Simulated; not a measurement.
# B2Ru, PBE: a self-consistent calculation at fixed positions

Program: an electronic-structure code (development build), plane waves with its own PAW datasets. The cell is a crystal's, with a point defect. It was generated, and needn't be a real material.

## Input

Lengths are in Å, energies in eV and positions fractional. Keys for the starting density, mixing and convergence are left out.

```yaml
crystal:
  lattice:
    - [1.527149, 2.602265, -0.006639]
    - [-1.415918, 2.538046, -0.029639]
    - [0.024754, -0.022542, 3.159905]
  atoms:
    - { symbol: B, position: [0.274333, 0.368451, 0.47773] }
    - { symbol: B, position: [0.658043, 0.70182, 0.524779] }
    - { symbol: Ru, position: [0.958361, 0.046844, 0.952864] }
kpoints:
  mp_grid: { grid: [7, 7, 6], shift: [0.5, 0.5, 0.0] }
magnetization:
  spin_polarized: false
scf:
  occupations: { method: fermi_dirac, width: 0.0332 }
  lower_state_search: "off"
hamiltonian:
  pseudopotentials: { kind: paw }
  xc: pbe
basis:
  ecutwfc: 420
```

## Result

- Free energy: -6189.6060 eV per cell, -2063.2020 eV per atom (its zero depends on the PAW datasets)
- Energy extrapolated to zero smearing: -6189.6030 eV per cell
- Valence electrons: 22
- k-points at the start of the run: 148
- Spin: not polarised

Electrons near each atom are the smooth valence density's integral over a sphere (radii in Å: B 1.15, Ru 1.40). The spheres may overlap, only waves up to 11 Å⁻¹ are summed, and the values aren't ionic charges.

| Atom | Electrons |
|---|---|
| B 1 | 3.64 |
| B 2 | 3.72 |
| Ru 3 | 15.78 |

Long-wave Fourier components of the smooth valence density, as its integral over the cell times exp(-iG·r), in electrons:

| h k l | d, Å | Re | Im |
|---|---|---|---|
| 0 0 1 | 3.159 | 6.66 | 3.03 |
| 1 0 0 | 2.601 | 7.35 | 2.02 |
| 1 1 0 | 2.568 | 6.83 | -0.27 |
| 0 1 0 | 2.505 | 6.68 | -2.11 |
| 1 0 1 | 2.015 | 5.13 | 3.14 |
| 1 1 -1 | 2.007 | 6.11 | -1.89 |
| 1 0 -1 | 2.002 | 6.26 | -0.11 |
| 0 1 -1 | 1.983 | 5.36 | -3.31 |
| 1 1 1 | 1.979 | 6.28 | 1.47 |
| 0 1 1 | 1.943 | 5.81 | -0.06 |
| 0 0 2 | 1.580 | 3.29 | 1.97 |
| 2 1 0 | 1.508 | 3.17 | 0.73 |
| 1 -1 0 | 1.470 | 2.49 | 1.54 |
| 1 2 0 | 1.452 | 2.76 | -0.93 |

This state isn't known to be the ground state.
